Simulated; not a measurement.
# Pr2N2, r2SCAN: a self-consistent calculation at fixed positions

Program: an electronic-structure code (development build), plane waves with its own PAW datasets. The cell is a known structure type with other elements put in, at an estimated volume. It was generated, and needn't be a real material.

## Input

Lengths are in Å, energies in eV and positions fractional. Keys for the starting density, mixing and convergence are left out.

```yaml
crystal:
  lattice:
    - [4.98857314, 2.49428657, 2.49428657]
    - [2.49428657, 4.98857314, 2.49428657]
    - [2.49428657, 2.49428657, 4.98857314]
  symmetry: { detect: false, time_reversal: true }
  atoms:
    - { symbol: Pr, position: [0.0, 0.0, 0.0], spin: 2.0 }
    - { symbol: Pr, position: [0.5, 0.5, 0.5], spin: 2.0 }
    - { symbol: "N", position: [0.25, 0.25, 0.25] }
    - { symbol: "N", position: [0.75, 0.75, 0.75] }
kpoints:
  mp_grid: { grid: [6, 6, 6], shift: [0.0, 0.0, 0.0] }
magnetization:
  spin_polarized: true
scf:
  occupations: { method: fermi_dirac, width: 0.0124 }
hamiltonian:
  pseudopotentials: { kind: paw }
  xc: r2scan
basis:
  ecutwfc: 500
```

## Result

- Free energy: -14673.3350 eV per cell, -3668.3337 eV per atom (its zero depends on the PAW datasets)
- Energy extrapolated to zero smearing: -14673.3345 eV per cell
- Valence electrons: 36
- k-points at the start of the run: 112
- Spin: collinear
- Total spin moment of the cell: about 3.8 μB

Electrons near each atom are the smooth valence density's integral over a sphere (radii in Å: Pr 1.40, N 1.02). The spheres may overlap, only waves up to 11 Å⁻¹ are summed, and the values aren't ionic charges. The spin moments are the program's own, from other spheres that don't overlap.

| Atom | Electrons | Spin moment, μB |
|---|---|---|
| Pr 1 | 10.58 | 1.81 |
| Pr 2 | 10.58 | 1.81 |
| N 3 | 4.88 | -0.12 |
| N 4 | 4.88 | -0.12 |

Long-wave Fourier components of the smooth valence density, as its integral over the cell times exp(-iG·r), in electrons:

| h k l | d, Å | Re | Im |
|---|---|---|---|
| 0 1 1 | 2.880 | 3.75 | 0.00 |
| 1 0 1 | 2.880 | 3.75 | 0.00 |
| 1 1 0 | 2.880 | 3.75 | 0.00 |
| 2 2 2 | 2.880 | 3.81 | 0.00 |
| 1 1 2 | 2.494 | 14.2 | 0.00 |
| 1 2 1 | 2.494 | 14.2 | 0.00 |
| 2 1 1 | 2.494 | 14.2 | 0.00 |
| 0 1 -1 | 1.764 | 6.03 | 0.00 |
| 1 0 -1 | 1.764 | 6.03 | 0.00 |
| 1 -1 0 | 1.764 | 6.03 | 0.00 |
| 2 3 3 | 1.764 | 6.08 | 0.00 |
| 3 2 3 | 1.764 | 6.08 | 0.00 |
| 3 3 2 | 1.764 | 6.08 | 0.00 |
| 0 0 2 | 1.504 | -0.89 | 0.00 |

This state isn't known to be the ground state. An open f shell has many self-consistent states, and a run often ends in a higher one.
